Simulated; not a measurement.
# La2Pt4Ge4, PBE: a self-consistent calculation at fixed positions

Program: an electronic-structure code (development build), plane waves with its own PAW datasets. The cell is a known structure type with other elements put in, at an estimated volume. It was generated, and needn't be a real material.

## Input

Lengths are in Å, energies in eV and positions fractional. Keys for the starting density, mixing and convergence are left out.

```yaml
crystal:
  lattice:
    - [4.408777, 0.0, 0.0]
    - [0.0, 4.408777, 0.0]
    - [0.0, 0.0, 10.179094]
  atoms:
    - { symbol: La, position: [0.0, 0.5, 0.2515] }
    - { symbol: La, position: [0.5, 0.0, 0.7485] }
    - { symbol: Pt, position: [0.0, 0.0, 0.0] }
    - { symbol: Pt, position: [0.5, 0.5, 0.0] }
    - { symbol: Pt, position: [0.0, 0.5, 0.6221] }
    - { symbol: Pt, position: [0.5, 0.0, 0.3779] }
    - { symbol: Ge, position: [0.0, 0.5, 0.8665] }
    - { symbol: Ge, position: [0.5, 0.0, 0.1335] }
    - { symbol: Ge, position: [0.0, 0.0, 0.5] }
    - { symbol: Ge, position: [0.5, 0.5, 0.5] }
kpoints:
  mp_grid: { grid: [4, 4, 2], shift: [0.0, 0.0, 0.0] }
magnetization:
  spin_polarized: false
scf:
  occupations: { method: fermi_dirac, width: 0.1031 }
  lower_state_search: "off"
hamiltonian:
  pseudopotentials: { kind: paw }
  xc: pbe
basis:
  ecutwfc: 420
```

## Result

- Free energy: -79781.8531 eV per cell, -7978.1853 eV per atom (its zero depends on the PAW datasets)
- Energy extrapolated to zero smearing: -79781.7696 eV per cell
- Valence electrons: 150
- k-points at the start of the run: 12
- Spin: not polarised

Electrons near each atom are the smooth valence density's integral over a sphere (radii in Å: La 1.40, Pt 1.40, Ge 1.40). The spheres may overlap, only waves up to 11 Å⁻¹ are summed, and the values aren't ionic charges.

| Atom | Electrons |
|---|---|
| La 1 | 8.17 |
| La 2 | 8.17 |
| Pt 3 | 17.01 |
| Pt 4 | 17.01 |
| Pt 5 | 17.21 |
| Pt 6 | 17.21 |
| Ge 7 | 13.18 |
| Ge 8 | 13.18 |
| Ge 9 | 13.25 |
| Ge 10 | 13.25 |

Long-wave Fourier components of the smooth valence density, as its integral over the cell times exp(-iG·r), in electrons:

| h k l | d, Å | Re | Im |
|---|---|---|---|
| 0 0 1 | 10.179 | 0.51 | 0.00 |
| 0 0 2 | 5.090 | 37.6 | 0.00 |
| 0 1 1 | 4.046 | 0.00 | -23.4 |
| 0 1 -1 | 4.046 | 0.00 | 23.4 |
| 1 0 1 | 4.046 | 0.00 | 23.4 |
| 1 0 -1 | 4.046 | 0.00 | -23.4 |
| 0 0 3 | 3.393 | 3.13 | 0.00 |
| 0 1 2 | 3.332 | 0.00 | 3.30 |
| 0 1 -2 | 3.332 | 0.00 | -3.30 |
| 1 0 2 | 3.332 | 0.00 | -3.30 |
| 1 0 -2 | 3.332 | 0.00 | 3.30 |
| 1 1 0 | 3.118 | -8.30 | 0.00 |
| 1 -1 0 | 3.118 | -8.30 | 0.00 |
| 1 1 1 | 2.981 | 5.10 | 0.00 |

This state isn't known to be the ground state.
